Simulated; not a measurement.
# Si4Re4La2, a composed functional: a self-consistent calculation at fixed positions

Program: an electronic-structure code (development build), plane waves with its own PAW datasets. The cell is strained, with displaced atoms. It was generated, and needn't be a real material.

## Input

Lengths are in Å, energies in eV and positions fractional. Keys for the starting density, mixing and convergence are left out.

```yaml
crystal:
  lattice:
    - [0.027679, 4.096719, 0.016954]
    - [4.101485, 0.028285, -0.018071]
    - [2.109459, 2.019479, -10.183529]
  atoms:
    - { symbol: Si, position: [0.596281, 0.37816, 0.291981] }
    - { symbol: Si, position: [0.387789, 0.647708, 0.705126] }
    - { symbol: Re, position: [0.963173, 0.697962, 0.569633] }
    - { symbol: Re, position: [0.008061, 0.277195, 0.406606] }
    - { symbol: Re, position: [0.464541, 0.179186, 0.585253] }
    - { symbol: Re, position: [0.520461, 0.782053, 0.401235] }
    - { symbol: La, position: [0.192528, 0.904995, 0.172472] }
    - { symbol: La, position: [0.797732, 0.117706, 0.824077] }
    - { symbol: Si, position: [0.721001, 0.500053, 0.081222] }
    - { symbol: Si, position: [0.283059, 0.503333, 0.946042] }
kpoints:
  mp_grid: { grid: [5, 5, 2], shift: [0.5, 0.5, 0.5] }
magnetization:
  spin_polarized: false
scf:
  occupations: { method: gaussian, width: 0.0767 }
  lower_state_search: "off"
hamiltonian:
  pseudopotentials: { kind: paw }
  xc: { exchange: r2scan, correlation: pbesol }
basis:
  ecutwfc: 500
```

## Result

- Free energy: -58691.1007 eV per cell, -5869.1101 eV per atom (its zero depends on the PAW datasets)
- Energy extrapolated to zero smearing: -58691.0930 eV per cell
- Valence electrons: 98
- k-points at the start of the run: 25
- Spin: not polarised

Electrons near each atom are the smooth valence density's integral over a sphere (radii in Å: Si 1.40, Re 1.40, La 1.40). The spheres may overlap, only waves up to 11 Å⁻¹ are summed, and the values aren't ionic charges.

| Atom | Electrons |
|---|---|
| Si 1 | 4.80 |
| Si 2 | 4.20 |
| Re 3 | 13.95 |
| Re 4 | 14.10 |
| Re 5 | 14.01 |
| Re 6 | 14.16 |
| La 7 | 8.45 |
| La 8 | 8.34 |
| Si 9 | 3.73 |
| Si 10 | 3.56 |

Long-wave Fourier components of the smooth valence density, as its integral over the cell times exp(-iG·r), in electrons:

| h k l | d, Å | Re | Im |
|---|---|---|---|
| 0 0 1 | 10.182 | -34.7 | -3.36 |
| 0 0 2 | 5.091 | 12.2 | 1.79 |
| 0 1 1 | 4.027 | 5.11 | -0.08 |
| 1 0 0 | 4.022 | -0.16 | 0.86 |
| 0 1 0 | 4.013 | 4.36 | -0.02 |
| 1 0 1 | 4.009 | -4.21 | -1.78 |
| 0 1 2 | 3.524 | 0.73 | 0.23 |
| 1 0 -1 | 3.520 | 5.71 | -0.21 |
| 0 1 -1 | 3.497 | -3.72 | -1.51 |
| 1 0 2 | 3.494 | -5.29 | 0.67 |
| 0 0 3 | 3.394 | -3.98 | -0.22 |
| 1 1 1 | 2.918 | -4.60 | -0.71 |
| 0 1 3 | 2.903 | -6.33 | -0.26 |
| 1 0 -2 | 2.901 | 7.26 | -0.42 |

This state isn't known to be the ground state.
